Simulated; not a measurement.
# Na2SeS6, HSE06: a self-consistent calculation at fixed positions

Program: an electronic-structure code (development build), plane waves with its own PAW datasets. The cell is a known structure type with other elements put in, then strained and with its atoms displaced. It was generated, and needn't be a real material.

## Input

Lengths are in Å, energies in eV and positions fractional. Keys for the starting density, mixing and convergence are left out.

```yaml
crystal:
  lattice:
    - [0.299562, 4.521453, 4.616158]
    - [4.702412, 0.077316, 4.838404]
    - [4.620568, 4.661855, 0.15916]
  atoms:
    - { symbol: Na, position: [0.239482, 0.26513, 0.271148] }
    - { symbol: Na, position: [0.773607, 0.749902, 0.713783] }
    - { symbol: Se, position: [0.99676, 0.998081, 0.009777] }
    - { symbol: S, position: [0.786602, 0.240871, 0.217451] }
    - { symbol: S, position: [0.246903, 0.749939, 0.214503] }
    - { symbol: S, position: [0.224663, 0.804003, 0.73631] }
    - { symbol: S, position: [0.731835, 0.243436, 0.745469] }
    - { symbol: S, position: [0.270151, 0.224187, 0.740725] }
    - { symbol: S, position: [0.784536, 0.740812, 0.258419] }
kpoints:
  mp_grid: { grid: [2, 2, 2], shift: [0, 0, 0] }
magnetization:
  spin_polarized: false
scf:
  occupations: { method: fermi_dirac, width: 0.0353 }
hamiltonian:
  pseudopotentials: { kind: paw }
  xc: hse06
basis:
  ecutwfc: 420
```

## Result

The hybrid ran on the mesh above. Its free energy and density were then corrected to a 4×4×4 mesh, by adding the change that a PBE run showed between the two meshes.

- Free energy: -13854.1543 eV per cell, -1539.3505 eV per atom (its zero depends on the PAW datasets)
- Valence electrons: 70
- k-points at the start of the run: 8
- Spin: not polarised

Electrons near each atom are the smooth valence density's integral over a sphere (radii in Å: Na 1.40, Se 1.40, S 1.32). The spheres may overlap, only waves up to 11 Å⁻¹ are summed, and the values aren't ionic charges.

| Atom | Electrons |
|---|---|
| Na 1 | 8.19 |
| Na 2 | 8.17 |
| Se 3 | 16.23 |
| S 4 | 5.40 |
| S 5 | 5.38 |
| S 6 | 5.27 |
| S 7 | 5.07 |
| S 8 | 5.14 |
| S 9 | 5.25 |

Long-wave Fourier components of the smooth valence density, as its integral over the cell times exp(-iG·r), in electrons:

| h k l | d, Å | Re | Im |
|---|---|---|---|
| 1 1 1 | 5.481 | 18.1 | -0.54 |
| 0 1 0 | 5.355 | 15.5 | 0.00 |
| 0 0 1 | 5.234 | 11.7 | -0.78 |
| 1 0 0 | 5.020 | 16.9 | 0.05 |
| 1 1 0 | 4.635 | 6.15 | 1.57 |
| 1 0 1 | 4.549 | 6.03 | -2.76 |
| 0 1 1 | 4.496 | 6.48 | 1.45 |
| 1 2 1 | 3.371 | 19.0 | 0.71 |
| 1 1 2 | 3.279 | 18.6 | -3.95 |
| 0 1 -1 | 3.274 | 18.4 | -2.08 |
| 2 1 1 | 3.220 | 19.2 | -1.87 |
| 1 -1 0 | 3.122 | 18.8 | -2.10 |
| 1 0 -1 | 3.100 | 18.3 | 1.38 |
| 2 2 1 | 2.849 | 8.56 | -0.01 |

This state isn't known to be the ground state.
